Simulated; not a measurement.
# TiF3, r2SCAN0: a self-consistent calculation at fixed positions

Program: an electronic-structure code (development build), plane waves with its own PAW datasets. The cell is a crystal's, with a point defect. It was generated, and needn't be a real material.

## Input

Lengths are in Å, energies in eV and positions fractional. Keys for the starting density, mixing and convergence are left out.

```yaml
crystal:
  lattice:
    - [3.904605, 0.053359, 0.056978]
    - [0.053359, 3.952713, -0.024238]
    - [0.056978, -0.024238, 3.888768]
  atoms:
    - { symbol: Ti, position: [0.461073, 0.414668, 0.391107], spin: 1.0 }
    - { symbol: F, position: [0.931065, 0.956241, 0.510245] }
    - { symbol: F, position: [0.588507, 0.002809, 0.969188] }
    - { symbol: F, position: [0.009648, 0.549074, 0.076875] }
kpoints:
  mp_grid: { grid: [5, 5, 5], shift: [0, 0, 0] }
magnetization:
  spin_polarized: true
scf:
  occupations: { method: fermi_dirac }
hamiltonian:
  pseudopotentials: { kind: paw }
  xc: r2scan0
basis:
  ecutwfc: 500
```

## Result

- Free energy: -4930.3544 eV per cell, -1232.5886 eV per atom (its zero depends on the PAW datasets)
- Energy extrapolated to zero smearing: -4930.3544 eV per cell
- Valence electrons: 33
- k-points at the start of the run: 63
- Spin: collinear
- Total spin moment of the cell: about 1.0 μB

Electrons near each atom are the smooth valence density's integral over a sphere (radii in Å: Ti 1.40, F 0.96). The spheres may overlap, only waves up to 11 Å⁻¹ are summed, and the values aren't ionic charges. The spin moments are the program's own, from other spheres that don't overlap.

| Atom | Electrons | Spin moment, μB |
|---|---|---|
| Ti 1 | 9.81 | 0.88 |
| F 2 | 6.66 | -0.02 |
| F 3 | 6.65 | -0.02 |
| F 4 | 6.66 | -0.03 |

Long-wave Fourier components of the smooth valence density, as the integral over the cell of the density times exp(-iG·r), in electrons:

| h k l | d, Å | Re | Im |
|---|---|---|---|
| 0 1 0 | 3.951 | -0.62 | -0.83 |
| 1 0 0 | 3.902 | -1.32 | 3.46 |
| 0 0 1 | 3.887 | -0.83 | -6.53 |
| 1 1 0 | 2.815 | -0.61 | 13.0 |
| 1 0 1 | 2.796 | -1.41 | 2.54 |
| 0 1 -1 | 2.789 | 1.52 | -4.87 |
| 0 1 1 | 2.753 | -1.45 | 9.69 |
| 1 -1 0 | 2.739 | 1.91 | 0.31 |
| 1 0 -1 | 2.714 | 2.19 | 0.33 |
| 1 1 1 | 2.293 | -11.4 | -3.20 |
| 1 -1 1 | 2.271 | -18.4 | 0.00 |
| 1 1 -1 | 2.267 | -16.5 | -1.11 |
| 1 -1 -1 | 2.208 | -14.0 | 3.48 |
| 0 2 0 | 1.976 | 12.7 | 3.85 |

This state isn't known to be the ground state. A hybrid can settle in a wrong state on a partly filled d or f shell, so these values are doubtful.
